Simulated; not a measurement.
# TmMg, LDA with spin-orbit coupling: a self-consistent calculation at fixed positions

Program: an electronic-structure code (development build), plane waves with its own PAW datasets. The cell matches entry 1523863 of the Crystallography Open Database, at 1.029 times its volume per atom.

## Input

Lengths are in Å, energies in eV and positions fractional. Keys for the starting density, mixing and convergence are left out.

```yaml
crystal:
  lattice:
    - [3.77989232, 0.0, 0.0]
    - [0.0, 3.77989232, 0.0]
    - [0.0, 0.0, 3.77989232]
  atoms:
    - { symbol: Tm, position: [0.5, 0.5, 0.5], spin: 2, spin_axis: [-0.07128, -0.96497, 0.2525] }
    - { symbol: Mg, position: [0.0, 0.0, 0.0] }
kpoints:
  mp_grid: { grid: [5, 5, 5], shift: [0.0, 0.0, 0.0] }
magnetization:
  noncollinear: true
  spin_orbit: true
scf:
  occupations: { method: fermi_dirac }
hamiltonian:
  pseudopotentials: { kind: paw_fr }
  xc: lda
basis:
  ecutwfc: 420
```

## Result

- Free energy: -14598.7719 eV per cell, -7299.3860 eV per atom (its zero depends on the PAW datasets)
- Energy extrapolated to zero smearing: -14598.6269 eV per cell
- Valence electrons: 33
- k-points at the start of the run: 63
- Spin: spinor wavefunctions
- Total spin moment of the cell: about (0.0, -0.8, 0.7) μB

Electrons near each atom are the smooth valence density's integral over a sphere (radii in Å: Tm 1.40, Mg 1.40). The spheres may overlap, only waves up to 11 Å⁻¹ are summed, and the values aren't ionic charges. The spin moments are the program's own, under a smooth weight round each atom that overlaps its neighbours', so an atom can show some of a neighbour's spin and they needn't add up to the total.

| Atom | Electrons | Spin moment (x, y, z), μB |
|---|---|---|
| Tm 1 | 20.83 | -0.03, -0.73, 0.73 |
| Mg 2 | 8.96 | 0.00, 0.00, 0.00 |

Long-wave Fourier components of the smooth valence density, as its integral over the cell times exp(-iG·r), in electrons:

| h k l | d, Å | Re | Im |
|---|---|---|---|
| 0 0 1 | 3.780 | -9.81 | 0.00 |
| 0 1 0 | 3.780 | -9.81 | 0.00 |
| 1 0 0 | 3.780 | -9.81 | 0.00 |
| 0 1 1 | 2.673 | 21.4 | 0.00 |
| 0 1 -1 | 2.673 | 21.4 | 0.00 |
| 1 0 1 | 2.673 | 21.4 | 0.00 |
| 1 0 -1 | 2.673 | 21.4 | 0.00 |
| 1 1 0 | 2.673 | 21.4 | 0.00 |
| 1 -1 0 | 2.673 | 21.4 | 0.00 |
| 1 1 1 | 2.182 | -6.67 | 0.00 |
| 1 1 -1 | 2.182 | -6.66 | 0.00 |
| 1 -1 1 | 2.182 | -6.66 | 0.00 |
| 1 -1 -1 | 2.182 | -6.67 | 0.00 |
| 0 0 2 | 1.890 | 16.6 | 0.00 |

This state isn't known to be the ground state. An open f shell has many self-consistent states, and a run often ends in a higher one.
